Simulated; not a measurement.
# Sb2Na2Ti2O, PBE +U: a self-consistent calculation at fixed positions

Program: an electronic-structure code (development build), plane waves with its own PAW datasets. The cell is a slab in vacuum. It was generated, and needn't be a real material.

## Input

Lengths are in Å, energies in eV and positions fractional. Keys for the starting density, mixing and convergence are left out.

```yaml
crystal:
  lattice:
    - [4.233953, 0.0, 0.0]
    - [1.893925, -8.57102, 0.0]
    - [0.0, 0.0, 17.862558]
  atoms:
    - { symbol: Sb, position: [0.117053, 0.790384, 0.072736] }
    - { symbol: Sb, position: [0.898133, 0.244077, 0.02264] }
    - { symbol: Na, position: [0.304647, 0.403146, 0.128816] }
    - { symbol: Na, position: [0.635683, 0.723338, 0.214765] }
    - { symbol: Ti, position: [0.507998, 0.020356, 0.05277], spin: 1.0 }
    - { symbol: Ti, position: [0.993506, 0.0772, 0.171072], spin: -1.0 }
    - { symbol: O, position: [0.431414, 0.077404, 0.172813] }
kpoints:
  mp_grid: { grid: [4, 2, 1], shift: [0.5, 0.5, 0.0] }
magnetization:
  spin_polarized: true
scf:
  occupations: { method: fermi_dirac }
hamiltonian:
  pseudopotentials: { kind: paw }
  xc: pbe
  hubbard:
    sites: [{ species: Ti, l: d, u_eff: 3.78 }]
    projectors: all-electron-ortho-atomic
basis:
  ecutwfc: 420
```

## Result

- Free energy: -21504.0494 eV per cell, -3072.0071 eV per atom (its zero depends on the PAW datasets)
- Energy extrapolated to zero smearing: -21504.0290 eV per cell
- Valence electrons: 78
- k-points at the start of the run: 4
- Spin: collinear
- Total spin moment of the cell: about 0.0 μB

Electrons near each atom are the smooth valence density's integral over a sphere (radii in Å: Sb 1.40, Na 1.40, Ti 1.40, O 0.95). The spheres may overlap, only waves up to 11 Å⁻¹ are summed, and the values aren't ionic charges. The spin moments are the program's own, from other spheres that don't overlap.

| Atom | Electrons | Spin moment, μB |
|---|---|---|
| Sb 1 | 13.11 | -0.01 |
| Sb 2 | 13.12 | -0.02 |
| Na 3 | 8.23 | 0.00 |
| Na 4 | 8.17 | 0.01 |
| Ti 5 | 10.61 | 0.94 |
| Ti 6 | 10.92 | -0.80 |
| O 7 | 5.67 | 0.06 |

Long-wave Fourier components of the smooth valence density, as its integral over the cell times exp(-iG·r), in electrons:

| h k l | d, Å | Re | Im |
|---|---|---|---|
| 0 0 1 | 17.863 | 55.6 | -43.0 |
| 0 0 2 | 8.931 | 13.4 | -48.4 |
| 0 1 0 | 8.571 | 21.5 | -6.27 |
| 0 1 1 | 7.728 | 16.8 | -19.9 |
| 0 1 -1 | 7.728 | 14.4 | 3.70 |
| 0 1 2 | 6.184 | 2.36 | -22.4 |
| 0 1 -2 | 6.184 | 5.94 | 4.93 |
| 0 0 3 | 5.954 | -7.18 | -24.3 |
| 0 1 3 | 4.890 | -4.41 | -10.6 |
| 0 1 -3 | 4.890 | 1.29 | 2.93 |
| 0 0 4 | 4.466 | 0.29 | -6.39 |
| 0 2 0 | 4.285 | -9.05 | -4.87 |
| 0 2 1 | 4.167 | -13.8 | 1.73 |
| 0 2 -1 | 4.167 | -1.76 | -0.47 |

This state isn't known to be the ground state.
